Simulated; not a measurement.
# Y6FeSi2, PBE: a self-consistent calculation at fixed positions

Program: an electronic-structure code (development build), plane waves with its own PAW datasets. The cell is a known structure type with other elements put in, then strained and with its atoms displaced. It was generated, and needn't be a real material.

## Input

Lengths are in Å, energies in eV and positions fractional. Keys for the starting density, mixing and convergence are left out.

```yaml
crystal:
  lattice:
    - [7.593641, 0.026486, -0.020728]
    - [-3.773883, 6.563662, -0.004776]
    - [-0.010653, -0.008985, 3.92916]
  atoms:
    - { symbol: "Y", position: [0.270884, 0.02581, 0.97241] }
    - { symbol: "Y", position: [0.768437, 0.755953, 0.949293] }
    - { symbol: "Y", position: [0.990196, 0.215644, 0.987441] }
    - { symbol: "Y", position: [0.613059, 0.024805, 0.516278] }
    - { symbol: "Y", position: [0.452284, 0.439818, 0.458186] }
    - { symbol: "Y", position: [0.999904, 0.59259, 0.433356] }
    - { symbol: Fe, position: [0.02266, 0.006459, 0.502438] }
    - { symbol: Si, position: [0.338885, 0.701062, 0.949663] }
    - { symbol: Si, position: [0.625916, 0.314368, 0.029364] }
kpoints:
  mp_grid: { grid: [3, 3, 5], shift: [0.0, 0.5, 0.0] }
magnetization:
  spin_polarized: false
scf:
  occupations: { method: fermi_dirac, width: 0.0353 }
  lower_state_search: "off"
hamiltonian:
  pseudopotentials: { kind: paw }
  xc: pbe
basis:
  ecutwfc: 420
```

## Result

- Free energy: -28845.0188 eV per cell, -3205.0021 eV per atom (its zero depends on the PAW datasets)
- Energy extrapolated to zero smearing: -28845.0033 eV per cell
- Valence electrons: 90
- k-points at the start of the run: 23
- Spin: not polarised

Electrons near each atom are the smooth valence density's integral over a sphere (radii in Å: Y 1.40, Fe 1.40, Si 1.40). The spheres may overlap, only waves up to 11 Å⁻¹ are summed, and the values aren't ionic charges.

| Atom | Electrons |
|---|---|
| Y 1 | 9.30 |
| Y 2 | 9.19 |
| Y 3 | 9.19 |
| Y 4 | 9.04 |
| Y 5 | 9.04 |
| Y 6 | 8.93 |
| Fe 7 | 15.94 |
| Si 8 | 3.32 |
| Si 9 | 3.63 |

Long-wave Fourier components of the smooth valence density, as its integral over the cell times exp(-iG·r), in electrons:

| h k l | d, Å | Re | Im |
|---|---|---|---|
| 1 0 0 | 6.596 | 13.3 | 1.30 |
| 0 1 0 | 6.577 | 17.0 | -1.56 |
| 1 -1 0 | 6.556 | 16.1 | -3.83 |
| 0 0 1 | 3.929 | -8.77 | 0.46 |
| 1 1 0 | 3.808 | 4.99 | -0.97 |
| 2 -1 0 | 3.797 | 1.49 | 0.39 |
| 1 -2 0 | 3.786 | 1.94 | 0.84 |
| 1 0 -1 | 3.386 | -2.59 | 0.22 |
| 0 1 -1 | 3.380 | -0.76 | -6.05 |
| 1 -1 -1 | 3.374 | -1.42 | -1.15 |
| 1 -1 1 | 3.367 | -4.85 | 2.70 |
| 0 1 1 | 3.366 | -3.03 | 4.89 |
| 1 0 1 | 3.365 | -4.65 | -1.12 |
| 2 0 0 | 3.298 | 17.0 | -2.43 |

This state isn't known to be the ground state.
